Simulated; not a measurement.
# Mg4F11K4, r2SCAN: a self-consistent calculation at fixed positions

Program: an electronic-structure code (development build), plane waves with its own PAW datasets. The cell is a crystal's, with a point defect. It was generated, and needn't be a real material.

## Input

Lengths are in Å, energies in eV and positions fractional. Keys for the starting density, mixing and convergence are left out.

```yaml
crystal:
  lattice:
    - [4.04848113, 4.04848113, 0.0]
    - [-4.04848113, 4.04848113, 0.0]
    - [0.0, 0.0, 8.09696225]
  atoms:
    - { symbol: Mg, position: [0.0, 0.0, 0.0] }
    - { symbol: Mg, position: [0.0, 0.0, 0.5] }
    - { symbol: Mg, position: [0.5, 0.5, 0.0], spin: 0.5 }
    - { symbol: Mg, position: [0.5, 0.5, 0.5], spin: 0.5 }
    - { symbol: F, position: [0.25, 0.75, 0.0] }
    - { symbol: F, position: [0.25, 0.75, 0.5] }
    - { symbol: F, position: [0.75, 0.25, 0.0] }
    - { symbol: F, position: [0.75, 0.25, 0.5] }
    - { symbol: F, position: [0.25, 0.25, 0.0] }
    - { symbol: F, position: [0.25, 0.25, 0.5] }
    - { symbol: F, position: [0.75, 0.75, 0.0] }
    - { symbol: F, position: [0.75, 0.75, 0.5] }
    - { symbol: F, position: [0.0, 0.0, 0.25] }
    - { symbol: F, position: [0.0, 0.0, 0.75] }
    - { symbol: F, position: [0.5, 0.5, 0.25] }
    - { symbol: K, position: [0.5, 0.0, 0.25] }
    - { symbol: K, position: [0.5, 0.0, 0.75] }
    - { symbol: K, position: [0.0, 0.5, 0.25] }
    - { symbol: K, position: [0.0, 0.5, 0.75] }
kpoints:
  mp_grid: { grid: [3, 3, 3], shift: [0.5, 0.5, 0.0] }
magnetization:
  spin_polarized: true
scf:
  occupations: { method: fermi_dirac, width: 0.01 }
hamiltonian:
  pseudopotentials: { kind: paw }
  xc: r2scan
basis:
  ecutwfc: 500
```

## Result

- Free energy: -22815.1479 eV per cell, -1200.7973 eV per atom (its zero depends on the PAW datasets)
- Energy extrapolated to zero smearing: -22815.1479 eV per cell
- Valence electrons: 153
- k-points at the start of the run: 6
- Spin: collinear
- Total spin moment of the cell: about -1.0 μB

Electrons near each atom are the smooth valence density's integral over a sphere (radii in Å: Mg 1.40, F 0.96, K 1.40). The spheres may overlap, only waves up to 11 Å⁻¹ are summed, and the values aren't ionic charges. The spin moments are the program's own, from other spheres that don't overlap.

| Atom | Electrons | Spin moment, μB |
|---|---|---|
| Mg 1 | 9.66 | 0.00 |
| Mg 2 | 9.66 | 0.00 |
| Mg 3 | 9.49 | -0.02 |
| Mg 4 | 9.49 | -0.02 |
| F 5 | 6.77 | -0.01 |
| F 6 | 6.77 | -0.01 |
| F 7 | 6.77 | -0.01 |
| F 8 | 6.77 | -0.01 |
| F 9 | 6.77 | -0.01 |
| F 10 | 6.77 | -0.01 |
| F 11 | 6.77 | -0.01 |
| F 12 | 6.77 | -0.01 |
| F 13 | 6.77 | 0.00 |
| F 14 | 6.77 | 0.00 |
| F 15 | 6.77 | 0.00 |
| K 16 | 7.84 | 0.00 |
| K 17 | 7.85 | -0.03 |
| K 18 | 7.84 | 0.00 |
| K 19 | 7.85 | -0.03 |

Long-wave Fourier components of the smooth valence density, as its integral over the cell times exp(-iG·r), in electrons:

| h k l | d, Å | Re | Im |
|---|---|---|---|
| 0 0 1 | 8.097 | 0.00 | -6.75 |
| 0 1 0 | 5.725 | 6.54 | 0.00 |
| 1 0 0 | 5.725 | 6.54 | 0.00 |
| 0 1 1 | 4.675 | 0.00 | 6.33 |
| 0 1 -1 | 4.675 | 0.00 | -6.33 |
| 1 0 1 | 4.675 | 0.00 | 6.33 |
| 1 0 -1 | 4.675 | 0.00 | -6.33 |
| 1 1 0 | 4.048 | 25.2 | 0.00 |
| 1 -1 0 | 4.048 | 25.2 | 0.00 |
| 0 0 2 | 4.048 | 37.4 | 0.00 |
| 1 1 1 | 3.621 | 0.00 | -5.91 |
| 1 1 -1 | 3.621 | 0.00 | 5.91 |
| 1 -1 1 | 3.621 | 0.00 | -5.91 |
| 1 -1 -1 | 3.621 | 0.00 | 5.91 |

This state isn't known to be the ground state.
